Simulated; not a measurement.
# CNSiH3Cl2, r2SCAN: a self-consistent calculation at fixed positions

Program: an electronic-structure code (development build), plane waves with its own PAW datasets. The system is an isolated atom, molecule or cluster in a periodic box.

## Input

Lengths are in Å, energies in eV and positions fractional. Keys for the starting density, mixing and convergence are left out.

```yaml
crystal:
  lattice:
    - [13.12617, 0.0, 0.0]
    - [0.0, 11.911763, 0.0]
    - [0.0, 0.0, 14.516989]
  atoms:
    - { symbol: C, position: [0.579443138, 0.557301304, 0.438957278] }
    - { symbol: "N", position: [0.503660506, 0.575235869, 0.491593709] }
    - { symbol: Si, position: [0.499118273, 0.526593654, 0.616384891] }
    - { symbol: H, position: [0.637270587, 0.490396701, 0.469345544] }
    - { symbol: Cl, position: [0.589369236, 0.600290244, 0.327977639] }
    - { symbol: Cl, position: [0.362729413, 0.591559726, 0.672022361] }
    - { symbol: H, position: [0.575146746, 0.548254833, 0.666218612] }
    - { symbol: H, position: [0.474173681, 0.399709756, 0.606869411] }
kpoints:
  mp_grid: { grid: [1, 1, 1], shift: [0.0, 0.0, 0.0] }
magnetization:
  spin_polarized: false
scf:
  occupations: { method: gaussian, width: 0.173 }
  lower_state_search: "off"
hamiltonian:
  pseudopotentials: { kind: paw }
  xc: r2scan
basis:
  ecutwfc: 500
```

## Result

- Free energy: -3491.0238 eV per cell, -436.3780 eV per atom (its zero depends on the PAW datasets)
- Energy extrapolated to zero smearing: -3491.0238 eV per cell
- Valence electrons: 30
- k-points at the start of the run: 1
- Spin: not polarised

Electrons near each atom are the smooth valence density's integral over a sphere (radii in Å: C 1.06, N 1.02, Si 1.40, H 0.66, Cl 1.28). The spheres may overlap, only waves up to 11 Å⁻¹ are summed, and the values aren't ionic charges.

| Atom | Electrons |
|---|---|
| C 1 | 4.66 |
| N 2 | 5.26 |
| Si 3 | 4.16 |
| H 4 | 0.77 |
| Cl 5 | 6.41 |
| Cl 6 | 6.26 |
| H 7 | 0.88 |
| H 8 | 0.69 |

Long-wave Fourier components of the smooth valence density, as its integral over the cell times exp(-iG·r), in electrons:

| h k l | d, Å | Re | Im |
|---|---|---|---|
| 0 0 1 | 14.517 | -19.9 | 2.01 |
| 1 0 0 | 13.126 | -24.6 | 1.21 |
| 0 1 0 | 11.912 | -25.2 | 11.5 |
| 1 0 1 | 9.736 | 25.0 | -2.60 |
| 1 0 -1 | 9.736 | 8.79 | -0.84 |
| 0 1 1 | 9.209 | 17.6 | -8.98 |
| 0 1 -1 | 9.209 | 16.4 | -5.06 |
| 1 1 0 | 8.821 | 20.6 | -10.4 |
| 1 -1 0 | 8.821 | 20.9 | 7.87 |
| 1 1 1 | 7.538 | -21.6 | 12.5 |
| 1 1 -1 | 7.538 | -6.55 | 2.35 |
| 1 -1 1 | 7.538 | -20.1 | -7.22 |
| 1 -1 -1 | 7.538 | -9.49 | -1.09 |
| 0 0 2 | 7.258 | 1.27 | -1.42 |

This state isn't known to be the ground state.
